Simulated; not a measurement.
# Tb12In4N4, PBE: a self-consistent calculation at fixed positions

Program: an electronic-structure code (development build), plane waves with its own PAW datasets. The cell is disordered. It was generated, and needn't be a real material.

## Input

Lengths are in Å, energies in eV and positions fractional. Keys for the starting density, mixing and convergence are left out.

```yaml
crystal:
  lattice:
    - [7.281173, 0.338869, -0.53947]
    - [1.356826, 8.098649, -1.998297]
    - [0.999752, -0.184234, 8.521292]
  atoms:
    - { symbol: Tb, position: [0.99385, 0.264973, 0.191181] }
    - { symbol: Tb, position: [0.325147, 0.918732, 0.267329] }
    - { symbol: Tb, position: [0.902889, 0.082952, 0.441955] }
    - { symbol: Tb, position: [0.176861, 0.837159, 0.586146] }
    - { symbol: Tb, position: [0.602613, 0.281774, 0.727953] }
    - { symbol: Tb, position: [0.507734, 0.520307, 0.510865] }
    - { symbol: Tb, position: [0.343594, 0.971503, 0.911286] }
    - { symbol: Tb, position: [0.768948, 0.68831, 0.345572] }
    - { symbol: Tb, position: [0.234453, 0.369129, 0.947931] }
    - { symbol: Tb, position: [0.971023, 0.739575, 0.033889] }
    - { symbol: Tb, position: [0.78817, 0.951648, 0.808791] }
    - { symbol: Tb, position: [0.608727, 0.131077, 0.178223] }
    - { symbol: In, position: [0.483615, 0.575083, 0.092618] }
    - { symbol: In, position: [0.148382, 0.548099, 0.701404] }
    - { symbol: In, position: [0.178706, 0.59835, 0.274613] }
    - { symbol: In, position: [0.819864, 0.438217, 0.966261] }
    - { symbol: "N", position: [0.849969, 0.547685, 0.760224] }
    - { symbol: "N", position: [0.410712, 0.653376, 0.859464] }
    - { symbol: "N", position: [0.402669, 0.251903, 0.488076] }
    - { symbol: "N", position: [0.005365, 0.278471, 0.750668] }
kpoints:
  mp_grid: { grid: [3, 3, 2], shift: [0.0, 0.5, 0.0] }
magnetization:
  spin_polarized: false
scf:
  occupations: { method: fermi_dirac }
  lower_state_search: "off"
hamiltonian:
  pseudopotentials: { kind: paw }
  xc: pbe
basis:
  ecutwfc: 420
```

## Result

- Free energy: -143182.7622 eV per cell, -7159.1381 eV per atom (its zero depends on the PAW datasets)
- Energy extrapolated to zero smearing: -143178.3427 eV per cell
- Valence electrons: 300
- k-points at the start of the run: 10
- Spin: not polarised

Electrons near each atom are the smooth valence density's integral over a sphere (radii in Å: Tb 1.40, In 1.40, N 1.02). The spheres may overlap, only waves up to 11 Å⁻¹ are summed, and the values aren't ionic charges.

| Atom | Electrons |
|---|---|
| Tb 1 | 17.00 |
| Tb 2 | 17.01 |
| Tb 3 | 16.99 |
| Tb 4 | 17.10 |
| Tb 5 | 17.00 |
| Tb 6 | 16.96 |
| Tb 7 | 16.95 |
| Tb 8 | 16.95 |
| Tb 9 | 17.15 |
| Tb 10 | 17.02 |
| Tb 11 | 16.96 |
| Tb 12 | 16.92 |
| In 13 | 11.79 |
| In 14 | 11.60 |
| In 15 | 11.80 |
| In 16 | 11.90 |
| N 17 | 4.51 |
| N 18 | 4.48 |
| N 19 | 4.42 |
| N 20 | 4.46 |

Long-wave Fourier components of the smooth valence density, as its integral over the cell times exp(-iG·r), in electrons:

| h k l | d, Å | Re | Im |
|---|---|---|---|
| 0 0 1 | 8.297 | 20.6 | -6.74 |
| 0 1 0 | 7.974 | -7.74 | 5.94 |
| 1 0 0 | 7.091 | 6.95 | -4.91 |
| 0 1 -1 | 6.648 | -14.1 | -2.92 |
| 1 1 0 | 6.067 | 24.3 | 15.7 |
| 1 0 1 | 5.677 | 6.59 | -8.97 |
| 1 1 -1 | 5.168 | -19.5 | -9.02 |
| 1 0 -1 | 5.144 | 2.39 | -0.90 |
| 0 1 1 | 5.138 | 2.44 | -17.9 |
| 1 -1 0 | 4.764 | -15.7 | -5.48 |
| 1 1 1 | 4.665 | -67.8 | 9.52 |
| 1 -1 1 | 4.585 | -10.8 | 3.60 |
| 0 0 2 | 4.148 | -9.88 | 9.46 |
| 0 1 -2 | 4.132 | -7.56 | -3.32 |

This state isn't known to be the ground state.
